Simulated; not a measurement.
# PbCoF3, PBE with spin-orbit coupling: a self-consistent calculation at fixed positions

Program: an electronic-structure code (development build), plane waves with its own PAW datasets. The cell is a known structure type with other elements put in, at an estimated volume. It was generated, and needn't be a real material.

## Input

Lengths are in Å, energies in eV and positions fractional. Keys for the starting density, mixing and convergence are left out.

```yaml
crystal:
  lattice:
    - [4.03971261, 0.0, 0.0]
    - [0.0, 4.03971261, 0.0]
    - [0.0, 0.0, 4.03971261]
  atoms:
    - { symbol: Pb, position: [0.0, 0.0, 0.0] }
    - { symbol: Co, position: [0.5, 0.5, 0.5], spin: 3, spin_axis: [-0.11197, 0.73621, -0.66743] }
    - { symbol: F, position: [0.5, 0.5, 0.0] }
    - { symbol: F, position: [0.5, 0.0, 0.5] }
    - { symbol: F, position: [0.0, 0.5, 0.5] }
kpoints:
  mp_grid: { grid: [5, 5, 5], shift: [0.5, 0.5, 0.5] }
magnetization:
  noncollinear: true
  spin_orbit: true
scf:
  occupations: { method: fermi_dirac, width: 0.0962 }
hamiltonian:
  pseudopotentials: { kind: paw_fr }
  xc: pbe
basis:
  ecutwfc: 420
```

## Result

- Free energy: -19495.6163 eV per cell, -3899.1233 eV per atom (its zero depends on the PAW datasets)
- Energy extrapolated to zero smearing: -19495.5457 eV per cell
- Valence electrons: 52
- k-points at the start of the run: 63
- Spin: spinor wavefunctions
- Total spin moment of the cell: about (-0.3, 1.8, -1.7) μB

Electrons near each atom are the smooth valence density's integral over a sphere (radii in Å: Pb 1.40, Co 1.39, F 0.96). The spheres may overlap, only waves up to 11 Å⁻¹ are summed, and the values aren't ionic charges. The spin moments are the program's own, under a smooth weight round each atom that overlaps its neighbours', so an atom can show some of a neighbour's spin and they needn't add up to the total.

| Atom | Electrons | Spin moment (x, y, z), μB |
|---|---|---|
| Pb 1 | 11.81 | 0.00, -0.02, 0.02 |
| Co 2 | 16.78 | -0.26, 1.70, -1.54 |
| F 3 | 6.72 | -0.02, 0.15, -0.13 |
| F 4 | 6.72 | -0.02, 0.15, -0.14 |
| F 5 | 6.72 | -0.02, 0.15, -0.14 |

Long-wave Fourier components of the smooth valence density, as its integral over the cell times exp(-iG·r), in electrons:

| h k l | d, Å | Re | Im |
|---|---|---|---|
| 0 0 1 | 4.040 | -10.7 | 0.00 |
| 0 1 0 | 4.040 | -10.7 | 0.00 |
| 1 0 0 | 4.040 | -10.7 | 0.00 |
| 0 1 1 | 2.857 | 14.0 | 0.00 |
| 0 1 -1 | 2.857 | 14.0 | 0.00 |
| 1 0 1 | 2.857 | 14.0 | 0.00 |
| 1 0 -1 | 2.857 | 14.0 | 0.00 |
| 1 1 0 | 2.857 | 14.0 | 0.00 |
| 1 -1 0 | 2.857 | 14.0 | 0.00 |
| 1 1 1 | 2.332 | 8.51 | 0.00 |
| 1 1 -1 | 2.332 | 8.51 | 0.00 |
| 1 -1 1 | 2.332 | 8.51 | 0.00 |
| 1 -1 -1 | 2.332 | 8.51 | 0.00 |
| 0 0 2 | 2.020 | 26.2 | 0.00 |

This state isn't known to be the ground state.
